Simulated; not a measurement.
# Nd2H4, PBE: a self-consistent calculation at fixed positions

Program: an electronic-structure code (development build), plane waves with its own PAW datasets. The cell is a known structure type with other elements put in, at an estimated volume. It was generated, and needn't be a real material.

## Input

Lengths are in Å, energies in eV and positions fractional. Keys for the starting density, mixing and convergence are left out.

```yaml
crystal:
  lattice:
    - [0.0, 2.664544, 2.664544]
    - [2.664544, 0.0, 2.664544]
    - [5.329088, 5.329088, 0.0]
  atoms:
    - { symbol: Nd, position: [0.0, 0.0, 0.0], spin: 3.0 }
    - { symbol: Nd, position: [0.0, 0.0, 0.5], spin: 3.0 }
    - { symbol: H, position: [0.25, 0.25, 0.125] }
    - { symbol: H, position: [0.25, 0.25, 0.625] }
    - { symbol: H, position: [0.75, 0.75, 0.375] }
    - { symbol: H, position: [0.75, 0.75, 0.875] }
kpoints:
  mp_grid: { grid: [6, 6, 3], shift: [0.0, 0.0, 0.0] }
magnetization:
  spin_polarized: true
scf:
  occupations: { method: methfessel_paxton, width: 0.04 }
hamiltonian:
  pseudopotentials: { kind: paw }
  xc: pbe
basis:
  ecutwfc: 420
```

## Result

- Free energy: -14729.0641 eV per cell, -2454.8440 eV per atom (its zero depends on the PAW datasets)
- Energy extrapolated to zero smearing: -14729.0642 eV per cell
- Valence electrons: 32
- k-points at the start of the run: 56 (the crystal's symmetry wasn't imposed)
- Spin: collinear
- Total spin moment of the cell: about 7.3 μB

Electrons near each atom are the smooth valence density's integral over a sphere (radii in Å: Nd 1.40, H 0.66). The spheres may overlap, only waves up to 11 Å⁻¹ are summed, and the values aren't ionic charges. The spin moments are the program's own, from other spheres that don't overlap.

| Atom | Electrons | Spin moment, μB |
|---|---|---|
| Nd 1 | 11.58 | 3.08 |
| Nd 2 | 11.58 | 3.08 |
| H 3 | 0.70 | 0.01 |
| H 4 | 0.70 | 0.01 |
| H 5 | 0.70 | 0.01 |
| H 6 | 0.70 | 0.01 |

Long-wave Fourier components of the smooth valence density, as its integral over the cell times exp(-iG·r), in electrons:

| h k l | d, Å | Re | Im |
|---|---|---|---|
| 0 0 2 | 3.077 | 13.6 | 0.00 |
| 1 0 0 | 3.077 | 13.6 | 0.00 |
| 0 1 0 | 3.077 | 13.6 | 0.00 |
| 1 1 2 | 3.077 | 13.6 | 0.00 |
| 1 0 2 | 2.664 | 8.41 | 0.00 |
| 0 1 2 | 2.664 | 8.41 | 0.00 |
| 1 1 0 | 2.664 | 8.41 | 0.00 |
| 1 0 -2 | 1.884 | 7.27 | 0.00 |
| 1 1 4 | 1.884 | 7.27 | 0.00 |
| 2 1 2 | 1.884 | 7.27 | 0.00 |
| 0 1 -2 | 1.884 | 7.27 | 0.00 |
| 1 2 2 | 1.884 | 7.27 | 0.00 |
| 1 -1 0 | 1.884 | 7.27 | 0.00 |
| 0 1 4 | 1.607 | 3.01 | 0.00 |

This state isn't known to be the ground state. An open f shell has many self-consistent states, and a run often ends in a higher one.
